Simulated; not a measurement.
# Ge2Er2Pt3, r2SCAN: a self-consistent calculation at fixed positions

Program: an electronic-structure code (development build), plane waves with its own PAW datasets. The cell is a crystal's, with a point defect. It was generated, and needn't be a real material.

## Input

Lengths are in Å, energies in eV and positions fractional. Keys for the starting density, mixing and convergence are left out.

```yaml
crystal:
  lattice:
    - [2.19991, 3.866684, -0.026917]
    - [-2.206408, 3.870436, -0.003054]
    - [-0.047423, -0.034389, 8.735175]
  atoms:
    - { symbol: Ge, position: [0.007857, 0.999351, 0.000884] }
    - { symbol: Ge, position: [0.016937, 0.989036, 0.497332] }
    - { symbol: Er, position: [0.327719, 0.338785, 0.249502] }
    - { symbol: Er, position: [0.659432, 0.67457, 0.752499] }
    - { symbol: Pt, position: [0.670341, 0.672196, 0.093015] }
    - { symbol: Pt, position: [0.31757, 0.347294, 0.909651] }
    - { symbol: Pt, position: [0.664637, 0.66929, 0.40831] }
kpoints:
  mp_grid: { grid: [5, 5, 2], shift: [0.0, 0.0, 0.5] }
magnetization:
  spin_polarized: false
scf:
  occupations: { method: fermi_dirac }
  lower_state_search: standard
hamiltonian:
  pseudopotentials: { kind: paw }
  xc: r2scan
basis:
  ecutwfc: 500
```

## Result

- Free energy: -70415.0696 eV per cell, -10059.2957 eV per atom (its zero depends on the PAW datasets)
- Energy extrapolated to zero smearing: -70414.6568 eV per cell
- Valence electrons: 126
- k-points at the start of the run: 25
- Spin: not polarised

Electrons near each atom are the smooth valence density's integral over a sphere (radii in Å: Ge 1.40, Er 1.40, Pt 1.40). The spheres may overlap, only waves up to 11 Å⁻¹ are summed, and the values aren't ionic charges.

| Atom | Electrons |
|---|---|
| Ge 1 | 12.98 |
| Ge 2 | 12.80 |
| Er 3 | 20.06 |
| Er 4 | 19.96 |
| Pt 5 | 17.14 |
| Pt 6 | 17.10 |
| Pt 7 | 17.09 |

Long-wave Fourier components of the smooth valence density, as its integral over the cell times exp(-iG·r), in electrons:

| h k l | d, Å | Re | Im |
|---|---|---|---|
| 0 0 1 | 8.735 | 14.5 | -9.75 |
| 0 0 2 | 4.367 | 4.92 | 13.4 |
| 1 1 0 | 3.869 | -15.6 | -11.9 |
| 0 1 0 | 3.832 | -14.7 | 13.8 |
| 1 0 0 | 3.826 | -13.4 | 8.42 |
| 1 1 -1 | 3.547 | -16.2 | 5.63 |
| 1 1 1 | 3.527 | 4.21 | 12.6 |
| 1 0 -1 | 3.522 | 5.46 | -11.3 |
| 0 1 1 | 3.516 | -16.1 | -5.43 |
| 0 1 -1 | 3.502 | 4.26 | -12.6 |
| 1 0 1 | 3.487 | -13.6 | -5.92 |
| 0 0 3 | 2.912 | -2.67 | -10.9 |
| 1 1 -2 | 2.907 | 34.0 | 0.21 |
| 1 0 -2 | 2.897 | 18.6 | 6.58 |

This state isn't known to be the ground state.
